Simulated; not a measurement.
# H2Br2, a composed functional: a self-consistent calculation at fixed positions

Program: an electronic-structure code (development build), plane waves with its own PAW datasets. The cell is a known structure type with other elements put in, at an estimated volume, with no exact symmetry. It was generated, and needn't be a real material.

## Input

Lengths are in Å, energies in eV and positions fractional. Keys for the starting density, mixing and convergence are left out.

```yaml
crystal:
  lattice:
    - [-2.81141145, 0.02564714, 2.84431651]
    - [3.0026765, -0.08437823, 3.03558258]
    - [-0.11002436, 5.71630174, -0.05873109]
  atoms:
    - { symbol: H, position: [0.980265, 0.983437, 0.026606] }
    - { symbol: H, position: [0.519983, 0.51775, 0.516382] }
    - { symbol: Br, position: [0.970067, 0.987511, 0.517062] }
    - { symbol: Br, position: [0.47745, 0.504403, 0.005697] }
kpoints:
  mp_grid: { grid: [5, 4, 3], shift: [0.5, 0.0, 0.5] }
magnetization:
  spin_polarized: false
scf:
  occupations: { method: fermi_dirac }
  lower_state_search: "off"
hamiltonian:
  pseudopotentials: { kind: paw }
  xc: { exchange: { b88: 0.52, rpbe: 0.48 }, correlation: lda }
basis:
  ecutwfc: 420
```

## Result

- Free energy: -5692.3381 eV per cell, -1423.0845 eV per atom (its zero depends on the PAW datasets)
- Energy extrapolated to zero smearing: -5692.3064 eV per cell
- Valence electrons: 16
- k-points at the start of the run: 31
- Spin: not polarised

Electrons near each atom are the smooth valence density's integral over a sphere (radii in Å: H 0.66, Br 1.40). The spheres may overlap, only waves up to 11 Å⁻¹ are summed, and the values aren't ionic charges.

| Atom | Electrons |
|---|---|
| H 1 | 0.37 |
| H 2 | 0.37 |
| Br 3 | 5.79 |
| Br 4 | 5.80 |

Long-wave Fourier components of the smooth valence density, as its integral over the cell times exp(-iG·r), in electrons:

| h k l | d, Å | Re | Im |
|---|---|---|---|
| 0 0 1 | 5.713 | 0.03 | 0.34 |
| 0 1 0 | 4.267 | -0.01 | 0.65 |
| 1 0 0 | 3.999 | -0.04 | 0.37 |
| 0 1 -1 | 3.487 | -5.95 | -0.53 |
| 0 1 1 | 3.354 | -5.65 | 0.14 |
| 1 0 1 | 3.296 | -5.46 | -0.80 |
| 1 0 -1 | 3.256 | -5.20 | -1.38 |
| 1 1 0 | 2.935 | 6.20 | 0.99 |
| 1 -1 0 | 2.901 | 6.14 | 0.72 |
| 0 0 2 | 2.856 | 5.94 | -0.99 |
| 1 1 -1 | 2.630 | 0.08 | -0.22 |
| 1 -1 1 | 2.626 | -0.01 | 0.26 |
| 1 1 1 | 2.591 | 0.03 | 0.03 |
| 1 -1 -1 | 2.549 | 0.02 | 0.02 |

This state isn't known to be the ground state.
